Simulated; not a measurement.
# Na2Be2As2La2C4, a composed functional: a self-consistent calculation at fixed positions

Program: an electronic-structure code (development build), plane waves with its own PAW datasets. The cell is a stack of two films. It was generated, and needn't be a real material.

## Input

Lengths are in Å, energies in eV and positions fractional. Keys for the starting density, mixing and convergence are left out.

```yaml
crystal:
  lattice:
    - [4.034075, 0.042929, 0.080805]
    - [-0.953595, 3.605338, -0.015317]
    - [0.328217, 0.01995, 15.507596]
  atoms:
    - { symbol: Na, position: [0.040863, 0.671251, 0.315377] }
    - { symbol: Na, position: [0.033159, 0.653429, 0.065977] }
    - { symbol: Be, position: [0.358977, 0.311605, 0.186776] }
    - { symbol: Be, position: [0.710322, 0.978817, 0.453826] }
    - { symbol: As, position: [0.343816, 0.305722, 0.441496] }
    - { symbol: As, position: [0.689042, 0.00174, 0.192125] }
    - { symbol: La, position: [0.237412, 0.323915, 0.646354] }
    - { symbol: La, position: [0.755222, 0.783948, 0.8834] }
    - { symbol: C, position: [0.755148, 0.801031, 0.694584] }
    - { symbol: C, position: [0.245311, 0.297592, 0.915067] }
    - { symbol: C, position: [0.735638, 0.77672, 0.595826] }
    - { symbol: C, position: [0.241236, 0.296361, 0.836014] }
kpoints:
  mp_grid: { grid: [5, 5, 2], shift: [0.5, 0.0, 0.5] }
magnetization:
  spin_polarized: false
scf:
  occupations: { method: fermi_dirac }
  lower_state_search: "off"
hamiltonian:
  pseudopotentials: { kind: paw }
  xc: { exchange: { rpw86: 0.63, b88: 0.37 }, correlation: pbesol }
basis:
  ecutwfc: 420
```

## Result

- Free energy: -26577.0655 eV per cell, -2214.7555 eV per atom (its zero depends on the PAW datasets)
- Energy extrapolated to zero smearing: -26576.9927 eV per cell
- Valence electrons: 90
- k-points at the start of the run: 25
- Spin: not polarised

Electrons near each atom are the smooth valence density's integral over a sphere (radii in Å: Na 1.40, Be 1.31, As 1.40, La 1.40, C 1.06). The spheres may overlap, only waves up to 11 Å⁻¹ are summed, and the values aren't ionic charges.

| Atom | Electrons |
|---|---|
| Na 1 | 8.32 |
| Na 2 | 8.29 |
| Be 3 | 1.91 |
| Be 4 | 1.65 |
| As 5 | 14.12 |
| As 6 | 14.23 |
| La 7 | 8.32 |
| La 8 | 8.35 |
| C 9 | 3.78 |
| C 10 | 4.46 |
| C 11 | 3.79 |
| C 12 | 4.40 |

Long-wave Fourier components of the smooth valence density, as its integral over the cell times exp(-iG·r), in electrons:

| h k l | d, Å | Re | Im |
|---|---|---|---|
| 0 0 1 | 15.498 | -2.83 | -6.39 |
| 0 0 2 | 7.749 | -2.90 | 0.76 |
| 0 0 3 | 5.166 | -6.74 | 2.92 |
| 1 0 0 | 3.909 | 3.12 | -2.17 |
| 0 0 4 | 3.874 | -13.6 | 15.5 |
| 1 0 1 | 3.827 | 12.7 | 9.66 |
| 1 0 -1 | 3.754 | 4.07 | 12.8 |
| 0 1 0 | 3.615 | -1.06 | 0.97 |
| 1 0 2 | 3.548 | 10.3 | -13.9 |
| 0 1 1 | 3.522 | 8.26 | 6.31 |
| 0 1 -1 | 3.519 | 1.33 | 17.3 |
| 1 0 -2 | 3.434 | -13.4 | -11.6 |
| 0 1 2 | 3.279 | -4.47 | -14.6 |
| 0 1 -2 | 3.274 | -16.1 | 1.14 |

This state isn't known to be the ground state.
